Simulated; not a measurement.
# Zr2Mo4, a composed functional: a self-consistent calculation at fixed positions

Program: an electronic-structure code (development build), plane waves with its own PAW datasets. The cell is strained, with displaced atoms. It was generated, and needn't be a real material.

## Input

Lengths are in Å, energies in eV and positions fractional. Keys for the starting density, mixing and convergence are left out.

```yaml
crystal:
  lattice:
    - [0.008828, 3.837148, 3.86172]
    - [3.900572, -0.011758, 3.882306]
    - [3.908346, 3.865507, -0.019532]
  atoms:
    - { symbol: Zr, position: [0.015472, 0.98313, 0.005078] }
    - { symbol: Zr, position: [0.271895, 0.211886, 0.26343] }
    - { symbol: Mo, position: [0.642762, 0.644554, 0.574576] }
    - { symbol: Mo, position: [0.14437, 0.624468, 0.591006] }
    - { symbol: Mo, position: [0.587436, 0.612715, 0.184744] }
    - { symbol: Mo, position: [0.611768, 0.138821, 0.619679] }
kpoints:
  mp_grid: { grid: [2, 2, 2], shift: [0, 0, 0] }
magnetization:
  spin_polarized: false
scf:
  occupations: { method: fermi_dirac }
hamiltonian:
  pseudopotentials: { kind: paw }
  xc:
    exchange: hjs_pbesol
    correlation: pbesol
    exx: { coeff: 0.228, omega: 0.196 }
basis:
  ecutwfc: 420
```

## Result

The hybrid ran on the mesh above. Its free energy and density were then corrected to a 4×4×4 mesh, by adding the change that a PBEsol run showed between the two meshes.

- Free energy: -27943.7303 eV per cell, -4657.2884 eV per atom (its zero depends on the PAW datasets)
- Valence electrons: 80
- k-points at the start of the run: 8
- Spin: not polarised

Electrons near each atom are the smooth valence density's integral over a sphere (radii in Å: Zr 1.40, Mo 1.40). The spheres may overlap, only waves up to 11 Å⁻¹ are summed, and the values aren't ionic charges.

| Atom | Electrons |
|---|---|
| Zr 1 | 9.83 |
| Zr 2 | 9.89 |
| Mo 3 | 12.82 |
| Mo 4 | 12.89 |
| Mo 5 | 13.04 |
| Mo 6 | 12.75 |

Long-wave Fourier components of the smooth valence density, as its integral over the cell times exp(-iG·r), in electrons:

| h k l | d, Å | Re | Im |
|---|---|---|---|
| 0 0 1 | 4.501 | -14.2 | -0.76 |
| 0 1 0 | 4.489 | -4.76 | 7.23 |
| 1 1 1 | 4.471 | -6.73 | -6.49 |
| 1 0 0 | 4.457 | -9.89 | 3.03 |
| 0 1 1 | 3.900 | 7.48 | -0.65 |
| 1 1 0 | 3.882 | 1.96 | -0.04 |
| 1 0 1 | 3.857 | 3.69 | 0.83 |
| 1 2 1 | 2.752 | 10.3 | 3.24 |
| 1 0 -1 | 2.751 | 11.4 | -4.92 |
| 0 1 -1 | 2.750 | 10.0 | -4.33 |
| 1 1 2 | 2.748 | 11.2 | 2.27 |
| 1 -1 0 | 2.736 | 10.0 | -2.07 |
| 2 1 1 | 2.722 | 10.1 | 1.13 |
| 0 1 2 | 2.353 | 8.87 | 11.7 |

This state isn't known to be the ground state.
